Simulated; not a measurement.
# CaAgTl, r2SCAN: a self-consistent calculation at fixed positions

Program: an electronic-structure code (development build), plane waves with its own PAW datasets. The cell is a known structure type with other elements put in, then strained and with its atoms displaced. It was generated, and needn't be a real material.

## Input

Lengths are in Å, energies in eV and positions fractional. Keys for the starting density, mixing and convergence are left out.

```yaml
crystal:
  lattice:
    - [-0.027341, 3.409044, 3.467604]
    - [3.39124, -0.008482, 3.448745]
    - [3.396122, 3.395066, -0.013363]
  atoms:
    - { symbol: Ca, position: [0.000772, 0.979327, 0.946853] }
    - { symbol: Ag, position: [0.216065, 0.255752, 0.256211] }
    - { symbol: Tl, position: [0.466102, 0.482435, 0.553391] }
kpoints:
  mp_grid: { grid: [5, 5, 5], shift: [0.5, 0.5, 0.5] }
magnetization:
  spin_polarized: false
scf:
  occupations: { method: fermi_dirac }
  lower_state_search: "off"
hamiltonian:
  pseudopotentials: { kind: paw }
  xc: r2scan
basis:
  ecutwfc: 500
```

## Result

- Free energy: -20884.5693 eV per cell, -6961.5231 eV per atom (its zero depends on the PAW datasets)
- Energy extrapolated to zero smearing: -20884.5304 eV per cell
- Valence electrons: 42
- k-points at the start of the run: 63
- Spin: not polarised

Electrons near each atom are the smooth valence density's integral over a sphere (radii in Å: Ca 1.40, Ag 1.40, Tl 1.40). The spheres may overlap, only waves up to 11 Å⁻¹ are summed, and the values aren't ionic charges.

| Atom | Electrons |
|---|---|
| Ca 1 | 8.45 |
| Ag 2 | 18.18 |
| Tl 3 | 11.37 |

Long-wave Fourier components of the smooth valence density, as its integral over the cell times exp(-iG·r), in electrons:

| h k l | d, Å | Re | Im |
|---|---|---|---|
| 1 0 0 | 3.979 | 1.28 | -16.5 |
| 0 0 1 | 3.957 | -2.57 | -9.71 |
| 0 1 0 | 3.950 | -2.64 | -14.9 |
| 1 1 1 | 3.937 | -4.80 | 17.8 |
| 1 1 0 | 3.465 | 0.02 | 0.85 |
| 0 1 1 | 3.407 | -0.61 | 2.01 |
| 1 0 1 | 3.406 | 0.01 | -1.36 |
| 1 0 -1 | 2.441 | 19.0 | 3.87 |
| 2 1 1 | 2.431 | 19.2 | 6.69 |
| 0 1 -1 | 2.427 | 19.7 | 1.38 |
| 1 2 1 | 2.418 | 19.4 | 4.11 |
| 1 -1 0 | 2.417 | 19.8 | 2.50 |
| 1 1 2 | 2.401 | 18.3 | 2.48 |
| 2 1 0 | 2.090 | -3.05 | 6.50 |

This state isn't known to be the ground state.
